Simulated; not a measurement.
# Pt2MnSb2, r2SCAN: a self-consistent calculation at fixed positions

Program: an electronic-structure code (development build), plane waves with its own PAW datasets. The cell is a crystal's, with a point defect. It was generated, and needn't be a real material.

## Input

Lengths are in Å, energies in eV and positions fractional. Keys for the starting density, mixing and convergence are left out.

```yaml
crystal:
  lattice:
    - [-6.346058, 3.162929, 3.167522]
    - [3.124191, -0.03815, 3.107997]
    - [3.140285, 3.151686, -0.054244]
  atoms:
    - { symbol: Pt, position: [0.108404, 0.332699, 0.322971] }
    - { symbol: Pt, position: [0.67551, 0.94197, 0.85717] }
    - { symbol: Mn, position: [0.987253, 0.983193, 0.999104] }
    - { symbol: Sb, position: [0.190553, 0.7468, 0.746593] }
    - { symbol: Sb, position: [0.744574, 0.339249, 0.197962] }
kpoints:
  mp_grid: { grid: [3, 5, 5], shift: [0.5, 0.5, 0.5] }
magnetization:
  spin_polarized: false
scf:
  occupations: { method: fermi_dirac }
  lower_state_search: "off"
hamiltonian:
  pseudopotentials: { kind: paw }
  xc: r2scan
basis:
  ecutwfc: 500
```

## Result

- Free energy: -41973.5889 eV per cell, -8394.7178 eV per atom (its zero depends on the PAW datasets)
- Energy extrapolated to zero smearing: -41973.4820 eV per cell
- Valence electrons: 81
- k-points at the start of the run: 38
- Spin: not polarised

Electrons near each atom are the smooth valence density's integral over a sphere (radii in Å: Pt 1.40, Mn 1.40, Sb 1.40). The spheres may overlap, only waves up to 11 Å⁻¹ are summed, and the values aren't ionic charges.

| Atom | Electrons |
|---|---|
| Pt 1 | 17.26 |
| Pt 2 | 17.15 |
| Mn 3 | 14.64 |
| Sb 4 | 13.24 |
| Sb 5 | 13.20 |

Long-wave Fourier components of the smooth valence density, as its integral over the cell times exp(-iG·r), in electrons:

| h k l | d, Å | Re | Im |
|---|---|---|---|
| 1 0 0 | 7.300 | 23.6 | 6.34 |
| 0 0 1 | 3.826 | 17.3 | -0.92 |
| 0 1 0 | 3.788 | 11.6 | -3.75 |
| 1 -1 -1 | 3.769 | 7.86 | 4.73 |
| 1 0 -1 | 3.671 | 0.31 | 24.3 |
| 2 0 0 | 3.650 | -11.2 | -28.3 |
| 1 -1 0 | 3.645 | -5.63 | 15.6 |
| 0 1 1 | 3.587 | -11.7 | 25.5 |
| 1 0 1 | 3.164 | 6.35 | 5.32 |
| 2 -1 -1 | 3.152 | 5.23 | 17.2 |
| 1 1 0 | 3.136 | 7.97 | 4.43 |
| 2 0 -1 | 2.915 | -0.16 | 5.97 |
| 2 -1 0 | 2.907 | 8.39 | 1.42 |
| 1 1 1 | 2.856 | -4.66 | 10.2 |

This state isn't known to be the ground state.
